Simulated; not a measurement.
# Fe6Al4B6, PBE +U: a self-consistent calculation at fixed positions

Program: an electronic-structure code (development build), plane waves with its own PAW datasets. The cell is a known structure type with other elements put in, at an estimated volume. It was generated, and needn't be a real material.

## Input

Lengths are in Å, energies in eV and positions fractional. Keys for the starting density, mixing and convergence are left out.

```yaml
crystal:
  lattice:
    - [4.290454, 0.0, 0.0]
    - [-1.137138, 5.723585, 0.0]
    - [-1.897755, -1.768014, 6.412703]
  atoms:
    - { symbol: Fe, position: [0.0379, 0.29782, 0.41027] }
    - { symbol: Fe, position: [0.9621, 0.70218, 0.58973] }
    - { symbol: Fe, position: [0.13449, 0.31956, 0.05623] }
    - { symbol: Fe, position: [0.86551, 0.68044, 0.94377] }
    - { symbol: Fe, position: [0.36147, 0.02378, 0.22702] }
    - { symbol: Fe, position: [0.63853, 0.97622, 0.77298] }
    - { symbol: Al, position: [0.0633, 0.6522, 0.2757] }
    - { symbol: Al, position: [0.9367, 0.3478, 0.7243] }
    - { symbol: Al, position: [0.4058, 0.6734, 0.0383] }
    - { symbol: Al, position: [0.5942, 0.3266, 0.9617] }
    - { symbol: B, position: [0.2808, 0.0509, 0.5372] }
    - { symbol: B, position: [0.7192, 0.9491, 0.4628] }
    - { symbol: B, position: [0.5428, 0.4147, 0.3476] }
    - { symbol: B, position: [0.4572, 0.5853, 0.6524] }
    - { symbol: B, position: [0.8222, 0.0191, 0.1174] }
    - { symbol: B, position: [0.1778, 0.9809, 0.8826] }
kpoints:
  mp_grid: { grid: [5, 3, 3], shift: [0.0, 0.5, 0.0] }
magnetization:
  spin_polarized: false
scf:
  occupations: { method: fermi_dirac }
  lower_state_search: "off"
hamiltonian:
  pseudopotentials: { kind: paw }
  xc: pbe
  hubbard:
    projectors: all-electron-ortho-atomic
    sites: [{ species: Fe, l: d, u_eff: 4.31 }]
basis:
  ecutwfc: 420
```

## Result

- Free energy: -29941.5591 eV per cell, -1871.3474 eV per atom (its zero depends on the PAW datasets)
- Energy extrapolated to zero smearing: -29941.4137 eV per cell
- Valence electrons: 126
- k-points at the start of the run: 23
- Spin: not polarised

Electrons near each atom are the smooth valence density's integral over a sphere (radii in Å: Fe 1.40, Al 1.40, B 1.15). The spheres may overlap, only waves up to 11 Å⁻¹ are summed, and the values aren't ionic charges.

| Atom | Electrons |
|---|---|
| Fe 1 | 16.38 |
| Fe 2 | 16.38 |
| Fe 3 | 16.94 |
| Fe 4 | 16.94 |
| Fe 5 | 16.52 |
| Fe 6 | 16.52 |
| Al 7 | 2.82 |
| Al 8 | 2.82 |
| Al 9 | 3.23 |
| Al 10 | 3.23 |
| B 11 | 2.67 |
| B 12 | 2.67 |
| B 13 | 2.67 |
| B 14 | 2.67 |
| B 15 | 2.85 |
| B 16 | 2.85 |

Eigenvalues of the Hubbard occupation matrices (for one spin):

- Fe 1 3d: 0.52 0.61 0.69 0.83 0.85
- Fe 2 3d: 0.52 0.61 0.69 0.83 0.85
- Fe 3 3d: 0.55 0.69 0.72 0.82 0.86
- Fe 4 3d: 0.55 0.69 0.72 0.82 0.86
- Fe 5 3d: 0.54 0.62 0.69 0.80 0.86
- Fe 6 3d: 0.54 0.62 0.69 0.80 0.86

Long-wave Fourier components of the smooth valence density, as its integral over the cell times exp(-iG·r), in electrons:

| h k l | d, Å | Re | Im |
|---|---|---|---|
| 0 0 1 | 6.413 | 6.52 | 0.00 |
| 0 1 0 | 5.518 | 8.85 | 0.00 |
| 0 1 -1 | 4.871 | 25.6 | 0.00 |
| 1 0 -1 | 4.017 | 21.5 | 0.00 |
| 1 0 0 | 3.979 | 23.6 | 0.00 |
| 1 -1 0 | 3.728 | -2.80 | 0.00 |
| 0 1 1 | 3.722 | -24.2 | 0.00 |
| 1 -1 -1 | 3.414 | 7.15 | 0.00 |
| 0 0 2 | 3.206 | 7.55 | 0.00 |
| 0 1 -2 | 3.161 | -35.9 | 0.00 |
| 1 1 -1 | 3.103 | 13.1 | 0.00 |
| 1 -1 1 | 3.061 | 8.10 | 0.00 |
| 1 0 -2 | 3.023 | 45.5 | 0.00 |
| 1 0 1 | 2.975 | -28.9 | 0.00 |

This state isn't known to be the ground state.
